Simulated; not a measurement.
# SO4Au, HSE06: a self-consistent calculation at fixed positions

Program: an electronic-structure code (development build), plane waves with its own PAW datasets. The cell is a known structure type with other elements put in, at an estimated volume. It was generated, and needn't be a real material.

## Input

Lengths are in Å, energies in eV and positions fractional. Keys for the starting density, mixing and convergence are left out.

```yaml
crystal:
  lattice:
    - [0.0, 3.709312, 3.709312]
    - [3.709312, 0.0, 3.709312]
    - [3.709312, 3.709312, 0.0]
  atoms:
    - { symbol: S, position: [0.0, 0.0, 0.0] }
    - { symbol: O, position: [0.88, 0.88, 0.88] }
    - { symbol: O, position: [0.88, 0.88, 0.36] }
    - { symbol: O, position: [0.36, 0.88, 0.88] }
    - { symbol: O, position: [0.88, 0.36, 0.88] }
    - { symbol: Au, position: [0.75, 0.75, 0.75] }
kpoints:
  mp_grid: { grid: [3, 3, 3], shift: [0, 0, 0] }
magnetization:
  spin_polarized: false
scf:
  occupations: { method: fermi_dirac, width: 0.0311 }
hamiltonian:
  pseudopotentials: { kind: paw }
  xc: hse06
basis:
  ecutwfc: 420
```

## Result

The hybrid ran on the mesh above. Its free energy and density were then corrected to a 4×4×4 mesh, by adding the change that a PBE run showed between the two meshes.

- Free energy: -16303.7176 eV per cell, -2717.2863 eV per atom (its zero depends on the PAW datasets)
- Valence electrons: 49
- k-points at the start of the run: 4
- Spin: not polarised

Electrons near each atom are the smooth valence density's integral over a sphere (radii in Å: S 1.32, O 0.95, Au 1.40). The spheres may overlap, only waves up to 11 Å⁻¹ are summed, and the values aren't ionic charges.

| Atom | Electrons |
|---|---|
| S 1 | 8.99 |
| O 2 | 6.25 |
| O 3 | 6.25 |
| O 4 | 6.25 |
| O 5 | 6.25 |
| Au 6 | 21.01 |

Long-wave Fourier components of the smooth valence density, as its integral over the cell times exp(-iG·r), in electrons:

| h k l | d, Å | Re | Im |
|---|---|---|---|
| 0 0 1 | 4.283 | 11.7 | 21.3 |
| 0 1 0 | 4.283 | 11.7 | 21.3 |
| 1 0 0 | 4.283 | 11.7 | 21.3 |
| 1 1 1 | 4.283 | 11.7 | -21.3 |
| 0 1 1 | 3.709 | -9.12 | 0.00 |
| 1 0 1 | 3.709 | -9.12 | 0.00 |
| 1 1 0 | 3.709 | -9.12 | 0.00 |
| 1 -1 0 | 2.623 | 11.9 | 0.00 |
| 0 1 -1 | 2.623 | 11.9 | 0.00 |
| 1 0 -1 | 2.623 | 11.9 | 0.00 |
| 1 2 1 | 2.623 | 11.9 | 0.00 |
| 2 1 1 | 2.623 | 11.9 | 0.00 |
| 1 1 2 | 2.623 | 11.9 | 0.00 |
| 1 -1 1 | 2.237 | -3.61 | 3.36 |

This state isn't known to be the ground state.
